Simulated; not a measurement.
# LaBi, PBE: a self-consistent calculation at fixed positions

Program: an electronic-structure code (development build), plane waves with its own PAW datasets. The cell is a known structure type with other elements put in, at an estimated volume. It was generated, and needn't be a real material.

## Input

Lengths are in Å, energies in eV and positions fractional. Keys for the starting density, mixing and convergence are left out.

```yaml
crystal:
  lattice:
    - [0.0, 3.278929, 3.278929]
    - [3.278929, 0.0, 3.278929]
    - [3.278929, 3.278929, 0.0]
  atoms:
    - { symbol: La, position: [0.0, 0.0, 0.0] }
    - { symbol: Bi, position: [0.5, 0.5, 0.5] }
kpoints:
  mp_grid: { grid: [5, 5, 5], shift: [0.0, 0.0, 0.0] }
magnetization:
  spin_polarized: false
scf:
  occupations: { method: fermi_dirac }
  lower_state_search: "off"
hamiltonian:
  pseudopotentials: { kind: paw }
  xc: pbe
basis:
  ecutwfc: 420
```

## Result

- Free energy: -18648.7434 eV per cell, -9324.3717 eV per atom (its zero depends on the PAW datasets)
- Energy extrapolated to zero smearing: -18648.7348 eV per cell
- Valence electrons: 26
- k-points at the start of the run: 10
- Spin: not polarised

Electrons near each atom are the smooth valence density's integral over a sphere (radii in Å: La 1.40, Bi 1.40). The spheres may overlap, only waves up to 11 Å⁻¹ are summed, and the values aren't ionic charges.

| Atom | Electrons |
|---|---|
| La 1 | 8.18 |
| Bi 2 | 13.06 |

Long-wave Fourier components of the smooth valence density, as its integral over the cell times exp(-iG·r), in electrons:

| h k l | d, Å | Re | Im |
|---|---|---|---|
| 0 1 0 | 3.786 | -4.34 | 0.00 |
| 1 0 0 | 3.786 | -4.34 | 0.00 |
| 1 1 1 | 3.786 | -4.34 | 0.00 |
| 0 0 1 | 3.786 | -4.34 | 0.00 |
| 1 1 0 | 3.279 | 13.2 | 0.00 |
| 0 1 1 | 3.279 | 13.2 | 0.00 |
| 1 0 1 | 3.279 | 13.2 | 0.00 |
| 1 -1 0 | 2.319 | 7.88 | 0.00 |
| 0 1 -1 | 2.319 | 7.88 | 0.00 |
| 1 0 -1 | 2.319 | 7.88 | 0.00 |
| 1 2 1 | 2.319 | 7.88 | 0.00 |
| 2 1 1 | 2.319 | 7.88 | 0.00 |
| 1 1 2 | 2.319 | 7.88 | 0.00 |
| 0 2 1 | 1.977 | -2.78 | 0.00 |

This state isn't known to be the ground state.
